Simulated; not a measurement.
# MnCl2, HSE06: a self-consistent calculation at fixed positions

Program: an electronic-structure code (development build), plane waves with its own PAW datasets. The cell is a known structure type with other elements put in, at an estimated volume. It was generated, and needn't be a real material.

## Input

Lengths are in Å, energies in eV and positions fractional. Keys for the starting density, mixing and convergence are left out.

```yaml
crystal:
  lattice:
    - [3.68097488, 0.0, 0.0]
    - [-1.84048794, 3.18781997, 0.0]
    - [-1.84048794, 1.06260666, 6.20713764]
  atoms:
    - { symbol: Mn, position: [0.0, 0.0, 0.0], spin: 4.5 }
    - { symbol: Cl, position: [0.25, 0.75, 0.75], spin: 0.0 }
    - { symbol: Cl, position: [0.75, 0.25, 0.25], spin: 0.0 }
kpoints:
  mp_grid: { grid: [2, 2, 1], shift: [0, 0, 0] }
magnetization:
  spin_polarized: true
scf:
  occupations: { method: methfessel_paxton, width: 0.0121 }
hamiltonian:
  pseudopotentials: { kind: paw }
  xc: hse06
basis:
  ecutwfc: 420
```

## Result

The hybrid ran on the mesh above. Its free energy and density were then corrected to a 6×6×3 mesh, by adding the change that a PBE run showed between the two meshes.

- Free energy: -6062.8932 eV per cell, -2020.9644 eV per atom (its zero depends on the PAW datasets)
- Valence electrons: 29
- k-points at the start of the run: 3
- Spin: collinear
- Total spin moment of the cell: about 5.0 μB

Electrons near each atom are the smooth valence density's integral over a sphere (radii in Å: Mn 1.40, Cl 1.28). The spheres may overlap, only waves up to 11 Å⁻¹ are summed, and the values aren't ionic charges. The spin moments are the program's own, from other spheres that don't overlap.

| Atom | Electrons | Spin moment, μB |
|---|---|---|
| Mn 1 | 13.68 | 4.57 |
| Cl 2 | 6.23 | 0.08 |
| Cl 3 | 6.23 | 0.08 |

Long-wave Fourier components of the smooth valence density, as its integral over the cell times exp(-iG·r), in electrons:

| h k l | d, Å | Re | Im |
|---|---|---|---|
| 0 0 1 | 6.207 | 13.3 | 0.00 |
| 1 0 0 | 3.142 | 10.5 | 0.00 |
| 1 -1 -1 | 3.142 | 10.5 | 0.00 |
| 0 1 0 | 3.142 | 10.5 | 0.00 |
| 0 0 2 | 3.104 | 3.13 | 0.00 |
| 0 1 1 | 3.016 | 3.22 | 0.00 |
| 1 0 -1 | 3.016 | 3.22 | 0.00 |
| 1 -1 0 | 3.016 | 3.22 | 0.00 |
| 1 0 1 | 2.630 | 15.2 | 0.00 |
| 0 1 -1 | 2.630 | 15.2 | 0.00 |
| 1 -1 -2 | 2.630 | 15.2 | 0.00 |
| 1 0 -2 | 2.422 | 8.84 | 0.00 |
| 0 1 2 | 2.422 | 8.84 | 0.00 |
| 1 -1 1 | 2.422 | 8.84 | 0.00 |

This state isn't known to be the ground state.
